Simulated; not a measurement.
# Ni3Ge3Ti3, HSE06: a self-consistent calculation at fixed positions

Program: an electronic-structure code (development build), plane waves with its own PAW datasets. The cell is a known structure type with other elements put in, at an estimated volume. It was generated, and needn't be a real material.

## Input

Lengths are in Å, energies in eV and positions fractional. Keys for the starting density, mixing and convergence are left out.

```yaml
crystal:
  lattice:
    - [3.390557, 5.872616, 0.0]
    - [-3.390557, 5.872616, 0.0]
    - [0.0, 0.0, 3.159133]
  atoms:
    - { symbol: Ni, position: [0.0, 0.0, 0.5] }
    - { symbol: Ni, position: [0.3333, 0.3334, 0.0] }
    - { symbol: Ni, position: [0.6667, 0.6666, 0.0] }
    - { symbol: Ge, position: [0.273, 0.727, 0.0] }
    - { symbol: Ge, position: [0.727, 0.0, 0.0] }
    - { symbol: Ge, position: [0.0, 0.273, 0.0] }
    - { symbol: Ti, position: [0.615, 0.385, 0.5] }
    - { symbol: Ti, position: [0.385, 0.0, 0.5] }
    - { symbol: Ti, position: [0.0, 0.615, 0.5] }
kpoints:
  mp_grid: { grid: [2, 2, 4], shift: [0, 0, 0] }
magnetization:
  spin_polarized: false
scf:
  occupations: { method: fermi_dirac }
hamiltonian:
  pseudopotentials: { kind: paw }
  xc: hse06
basis:
  ecutwfc: 420
```

## Result

The hybrid ran on the mesh above. Its free energy and density were then corrected to a 3×3×6 mesh, by adding the change that a PBE run showed between the two meshes.

- Free energy: -37902.4242 eV per cell, -4211.3805 eV per atom (its zero depends on the PAW datasets)
- Valence electrons: 132
- k-points at the start of the run: 9
- Spin: not polarised

Electrons near each atom are the smooth valence density's integral over a sphere (radii in Å: Ni 1.38, Ge 1.40, Ti 1.40). The spheres may overlap, only waves up to 11 Å⁻¹ are summed, and the values aren't ionic charges.

| Atom | Electrons |
|---|---|
| Ni 1 | 18.23 |
| Ni 2 | 18.00 |
| Ni 3 | 18.00 |
| Ge 4 | 13.25 |
| Ge 5 | 13.25 |
| Ge 6 | 13.25 |
| Ti 7 | 10.89 |
| Ti 8 | 10.88 |
| Ti 9 | 10.89 |

Long-wave Fourier components of the smooth valence density, as the integral over the cell of the density times exp(-iG·r), in electrons:

| h k l | d, Å | Re | Im |
|---|---|---|---|
| 0 1 0 | 5.873 | 3.68 | 0.00 |
| 1 0 0 | 5.873 | 3.71 | 0.00 |
| 1 1 0 | 5.873 | 3.71 | 0.00 |
| 1 -1 0 | 3.391 | 19.7 | 4.97 |
| 1 2 0 | 3.391 | 19.7 | 4.97 |
| 2 1 0 | 3.391 | 19.7 | -4.97 |
| 0 0 1 | 3.159 | 21.4 | 0.00 |
| 0 2 0 | 2.936 | 0.05 | 0.00 |
| 2 0 0 | 2.936 | 0.02 | 0.00 |
| 2 2 0 | 2.936 | 0.02 | 0.00 |
| 0 1 1 | 2.782 | -16.4 | 0.00 |
| 0 1 -1 | 2.782 | -16.4 | 0.00 |
| 1 0 1 | 2.782 | -16.4 | 0.00 |
| 1 0 -1 | 2.782 | -16.4 | 0.00 |

This state isn't known to be the ground state. Spin polarisation was switched off, and a magnetic state may lie much lower.
